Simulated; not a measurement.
# PdRb2Br6, a composed functional: a self-consistent calculation at fixed positions

Program: an electronic-structure code (development build), plane waves with its own PAW datasets. The cell is strained, with displaced atoms. It was generated, and needn't be a real material.

## Input

Lengths are in Å, energies in eV and positions fractional. Keys for the starting density, mixing and convergence are left out.

```yaml
crystal:
  lattice:
    - [-0.036864, 5.193542, 5.159969]
    - [5.155568, -0.029231, 5.152336]
    - [5.091026, 5.121366, 0.035312]
  atoms:
    - { symbol: Pd, position: [0.983653, 0.995119, 0.017789] }
    - { symbol: Rb, position: [0.26124, 0.236401, 0.239529] }
    - { symbol: Rb, position: [0.733399, 0.751672, 0.768681] }
    - { symbol: Br, position: [0.737295, 0.258364, 0.24533] }
    - { symbol: Br, position: [0.256742, 0.745044, 0.257035] }
    - { symbol: Br, position: [0.269453, 0.723711, 0.747456] }
    - { symbol: Br, position: [0.746742, 0.235323, 0.76387] }
    - { symbol: Br, position: [0.253206, 0.286123, 0.738284] }
    - { symbol: Br, position: [0.734642, 0.759747, 0.246327] }
kpoints:
  mp_grid: { grid: [3, 3, 3], shift: [0.5, 0.5, 0.5] }
magnetization:
  spin_polarized: false
scf:
  occupations: { method: fermi_dirac }
  lower_state_search: "off"
hamiltonian:
  pseudopotentials: { kind: paw }
  xc:
    exchange: { pbe: { weight: 1.0, kappa: 0.795, mu: 0.2601 } }
    correlation: { pbe: { weight: 1.0, beta: 0.0898 } }
basis:
  ecutwfc: 420
```

## Result

- Free energy: -30363.7611 eV per cell, -3373.7512 eV per atom (its zero depends on the PAW datasets)
- Energy extrapolated to zero smearing: -30363.7106 eV per cell
- Valence electrons: 78
- k-points at the start of the run: 14
- Spin: not polarised

Electrons near each atom are the smooth valence density's integral over a sphere (radii in Å: Pd 1.40, Rb 1.40, Br 1.40). The spheres may overlap, only waves up to 11 Å⁻¹ are summed, and the values aren't ionic charges.

| Atom | Electrons |
|---|---|
| Pd 1 | 17.05 |
| Rb 2 | 7.45 |
| Rb 3 | 7.45 |
| Br 4 | 6.02 |
| Br 5 | 6.00 |
| Br 6 | 5.97 |
| Br 7 | 6.03 |
| Br 8 | 5.97 |
| Br 9 | 6.04 |

Long-wave Fourier components of the smooth valence density, as its integral over the cell times exp(-iG·r), in electrons:

| h k l | d, Å | Re | Im |
|---|---|---|---|
| 1 0 0 | 5.992 | 12.4 | 1.55 |
| 0 1 0 | 5.980 | 14.8 | 0.59 |
| 1 1 1 | 5.936 | 13.3 | 0.38 |
| 0 0 1 | 5.881 | 17.0 | -1.78 |
| 1 0 1 | 5.171 | 12.3 | 1.70 |
| 0 1 1 | 5.141 | 12.4 | -3.25 |
| 1 1 0 | 5.138 | 12.3 | 3.30 |
| 1 -1 0 | 3.682 | 15.6 | 3.30 |
| 2 1 1 | 3.660 | 15.5 | 2.73 |
| 1 2 1 | 3.644 | 15.8 | 2.37 |
| 0 1 -1 | 3.630 | 15.6 | 3.26 |
| 1 0 -1 | 3.624 | 15.1 | 4.05 |
| 1 1 2 | 3.611 | 15.3 | -1.22 |
| 2 0 1 | 3.138 | 11.1 | 1.08 |

This state isn't known to be the ground state.
